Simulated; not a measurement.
# Au2In4, r2SCAN: a self-consistent calculation at fixed positions

Program: an electronic-structure code (development build), plane waves with its own PAW datasets. The cell is a slab in vacuum. It was generated, and needn't be a real material.

## Input

Lengths are in Å, energies in eV and positions fractional. Keys for the starting density, mixing and convergence are left out.

```yaml
crystal:
  lattice:
    - [4.568518, 0.0, 0.0]
    - [2.444188, -3.876288, 0.0]
    - [0.0, 0.0, 18.042755]
  atoms:
    - { symbol: Au, position: [0.27989, 0.292366, 0.180293] }
    - { symbol: Au, position: [0.587056, 0.670104, 0.383472] }
    - { symbol: In, position: [0.252366, 0.315771, 0.025847] }
    - { symbol: In, position: [0.608577, 0.655716, 0.230691] }
    - { symbol: In, position: [0.952233, 0.94641, 0.129744] }
    - { symbol: In, position: [0.256608, 0.317569, 0.331999] }
kpoints:
  mp_grid: { grid: [5, 5, 1], shift: [0.0, 0.0, 0.0] }
magnetization:
  spin_polarized: false
scf:
  occupations: { method: fermi_dirac }
  lower_state_search: "off"
hamiltonian:
  pseudopotentials: { kind: paw }
  xc: r2scan
basis:
  ecutwfc: 500
```

## Result

- Free energy: -48773.5235 eV per cell, -8128.9206 eV per atom (its zero depends on the PAW datasets)
- Energy extrapolated to zero smearing: -48773.4555 eV per cell
- Valence electrons: 90
- k-points at the start of the run: 13
- Spin: not polarised

Electrons near each atom are the smooth valence density's integral over a sphere (radii in Å: Au 1.40, In 1.40). The spheres may overlap, only waves up to 11 Å⁻¹ are summed, and the values aren't ionic charges.

| Atom | Electrons |
|---|---|
| Au 1 | 18.12 |
| Au 2 | 17.84 |
| In 3 | 11.33 |
| In 4 | 11.56 |
| In 5 | 11.52 |
| In 6 | 11.48 |

Long-wave Fourier components of the smooth valence density, as its integral over the cell times exp(-iG·r), in electrons:

| h k l | d, Å | Re | Im |
|---|---|---|---|
| 0 0 1 | 18.043 | 10.6 | -64.6 |
| 0 0 2 | 9.021 | -16.7 | -4.37 |
| 0 0 3 | 6.014 | 2.02 | -10.9 |
| 0 0 4 | 4.511 | -15.5 | 9.24 |
| 1 1 0 | 4.006 | -23.6 | -3.67 |
| 1 1 1 | 3.911 | -8.86 | 33.3 |
| 1 1 -1 | 3.911 | 0.60 | 1.62 |
| 0 1 0 | 3.876 | -14.3 | -7.33 |
| 1 0 0 | 3.864 | -13.5 | -16.3 |
| 0 1 1 | 3.790 | 4.03 | -5.49 |
| 0 1 -1 | 3.790 | 9.79 | -26.3 |
| 1 0 1 | 3.779 | 3.60 | -1.78 |
| 1 0 -1 | 3.779 | 22.0 | -24.4 |
| 1 1 2 | 3.662 | 23.6 | 2.17 |

This state isn't known to be the ground state.
